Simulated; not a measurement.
# Lu4In4Rh4, r2SCAN: a self-consistent calculation at fixed positions

Program: an electronic-structure code (development build), plane waves with its own PAW datasets. The cell is strained, with displaced atoms. It was generated, and needn't be a real material.

## Input

Lengths are in Å, energies in eV and positions fractional. Keys for the starting density, mixing and convergence are left out.

```yaml
crystal:
  lattice:
    - [6.955495, 0.072373, 0.047733]
    - [0.043313, 4.318836, -0.121485]
    - [0.058652, -0.249427, 8.647552]
  atoms:
    - { symbol: Lu, position: [0.066735, 0.200035, 0.781369] }
    - { symbol: Lu, position: [0.472053, 0.813403, 0.344304] }
    - { symbol: Lu, position: [0.587213, 0.298104, 0.687065] }
    - { symbol: Lu, position: [0.906937, 0.687337, 0.188317] }
    - { symbol: In, position: [0.101269, 0.288839, 0.456432] }
    - { symbol: In, position: [0.316975, 0.664343, 0.963023] }
    - { symbol: In, position: [0.647679, 0.298521, 0.038443] }
    - { symbol: In, position: [0.872663, 0.713169, 0.53033] }
    - { symbol: Rh, position: [0.808159, 0.16655, 0.346809] }
    - { symbol: Rh, position: [0.692058, 0.753443, 0.8761] }
    - { symbol: Rh, position: [0.251723, 0.285103, 0.131377] }
    - { symbol: Rh, position: [0.225956, 0.71281, 0.6032] }
kpoints:
  mp_grid: { grid: [3, 4, 2], shift: [0.5, 0.0, 0.5] }
magnetization:
  spin_polarized: false
scf:
  occupations: { method: fermi_dirac }
  lower_state_search: "off"
hamiltonian:
  pseudopotentials: { kind: paw }
  xc: r2scan
basis:
  ecutwfc: 500
```

## Result

- Free energy: -107086.1832 eV per cell, -8923.8486 eV per atom (its zero depends on the PAW datasets)
- Energy extrapolated to zero smearing: -107086.0894 eV per cell
- Valence electrons: 220
- k-points at the start of the run: 12
- Spin: not polarised

Electrons near each atom are the smooth valence density's integral over a sphere (radii in Å: Lu 1.40, In 1.40, Rh 1.40). The spheres may overlap, only waves up to 11 Å⁻¹ are summed, and the values aren't ionic charges.

| Atom | Electrons |
|---|---|
| Lu 1 | 22.83 |
| Lu 2 | 22.75 |
| Lu 3 | 22.85 |
| Lu 4 | 23.05 |
| In 5 | 12.11 |
| In 6 | 11.76 |
| In 7 | 11.73 |
| In 8 | 11.89 |
| Rh 9 | 16.69 |
| Rh 10 | 16.40 |
| Rh 11 | 16.35 |
| Rh 12 | 16.52 |

Long-wave Fourier components of the smooth valence density, as the integral over the cell of the density times exp(-iG·r), in electrons:

| h k l | d, Å | Re | Im |
|---|---|---|---|
| 0 0 1 | 8.636 | -8.35 | -1.60 |
| 1 0 0 | 6.954 | 5.82 | 9.53 |
| 1 0 1 | 5.455 | 1.96 | -2.16 |
| 1 0 -1 | 5.378 | -11.9 | 5.17 |
| 0 0 2 | 4.318 | -22.4 | -1.10 |
| 0 1 0 | 4.313 | -11.3 | -0.29 |
| 0 1 -1 | 3.950 | -33.7 | 0.14 |
| 0 1 1 | 3.773 | 14.0 | -7.46 |
| 1 1 0 | 3.700 | -5.07 | -6.01 |
| 1 0 2 | 3.693 | -20.7 | -21.9 |
| 1 0 -2 | 3.645 | 8.27 | -1.93 |
| 1 -1 0 | 3.631 | 2.76 | 11.7 |
| 2 0 0 | 3.477 | -2.02 | -11.6 |
| 1 1 -1 | 3.453 | -14.8 | -22.0 |

This state isn't known to be the ground state.
